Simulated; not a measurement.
# Cr3GeSe4, PBE +U: a self-consistent calculation at fixed positions

Program: an electronic-structure code (development build), plane waves with its own PAW datasets. The cell is a known structure type with other elements put in, at an estimated volume. It was generated, and needn't be a real material.

## Input

Lengths are in Å, energies in eV and positions fractional. Keys for the starting density, mixing and convergence are left out.

```yaml
crystal:
  lattice:
    - [0.0, 5.469333, 0.0]
    - [5.469333, 0.0, 0.0]
    - [2.734667, 2.734667, -5.449141]
  atoms:
    - { symbol: Cr, position: [0.5, 0.5, 0.0], spin: 3.0 }
    - { symbol: Ge, position: [0.0, 0.0, 0.0] }
    - { symbol: Se, position: [0.61081, 0.61081, 0.26258] }
    - { symbol: Se, position: [0.38919, 0.87339, 0.73742] }
    - { symbol: Se, position: [0.12661, 0.12661, 0.26258] }
    - { symbol: Se, position: [0.87339, 0.38919, 0.73742] }
    - { symbol: Cr, position: [0.75, 0.25, 0.5], spin: 3.0 }
    - { symbol: Cr, position: [0.25, 0.75, 0.5], spin: 3.0 }
kpoints:
  mp_grid: { grid: [4, 4, 4], shift: [0.0, 0.0, 0.0] }
magnetization:
  spin_polarized: true
scf:
  occupations: { method: fermi_dirac }
hamiltonian:
  pseudopotentials: { kind: paw }
  xc: pbe
  hubbard:
    projectors: all-electron-ortho-atomic
    sites:
      - { species: Cr, l: d, u_eff: 3.2 }
      - { species: Se, l: p, u_eff: 0.0 }
    v: [{ species: [Cr, Se], l: [d, p], v: 0.92, r_cut: 2.793 }]
basis:
  ecutwfc: 420
```

## Result

- Free energy: -36300.3992 eV per cell, -4537.5499 eV per atom (its zero depends on the PAW datasets)
- Energy extrapolated to zero smearing: -36300.3593 eV per cell
- Valence electrons: 120
- k-points at the start of the run: 13
- Spin: collinear
- Total spin moment of the cell: about 12.0 μB

Electrons near each atom are the smooth valence density's integral over a sphere (radii in Å: Cr 1.40, Ge 1.40, Se 1.40). The spheres may overlap, only waves up to 11 Å⁻¹ are summed, and the values aren't ionic charges. The spin moments are the program's own, from other spheres that don't overlap.

| Atom | Electrons | Spin moment, μB |
|---|---|---|
| Cr 1 | 13.55 | 3.42 |
| Ge 2 | 13.04 | 0.03 |
| Se 3 | 15.45 | -0.13 |
| Se 4 | 15.45 | -0.13 |
| Se 5 | 15.45 | -0.13 |
| Se 6 | 15.45 | -0.13 |
| Cr 7 | 13.64 | 3.33 |
| Cr 8 | 13.64 | 3.33 |

Long-wave Fourier components of the smooth valence density, as its integral over the cell times exp(-iG·r), in electrons:

| h k l | d, Å | Re | Im |
|---|---|---|---|
| 0 0 1 | 5.449 | -4.46 | 0.00 |
| 0 1 0 | 4.888 | -1.84 | 0.00 |
| 0 1 1 | 4.888 | -1.84 | 0.00 |
| 1 0 0 | 4.888 | -1.84 | 0.00 |
| 1 0 1 | 4.888 | -1.84 | 0.00 |
| 1 1 1 | 3.867 | 0.18 | 0.00 |
| 1 -1 0 | 3.867 | 0.18 | 0.00 |
| 1 -1 -1 | 3.154 | 39.0 | 44.8 |
| 1 1 0 | 3.154 | 39.0 | -44.8 |
| 1 1 2 | 3.154 | 39.0 | 44.8 |
| 1 -1 1 | 3.154 | 39.0 | -44.8 |
| 0 1 2 | 3.026 | 1.87 | 0.00 |
| 0 1 -1 | 3.026 | 1.87 | 0.00 |
| 1 0 2 | 3.026 | 1.87 | 0.00 |

This state isn't known to be the ground state.
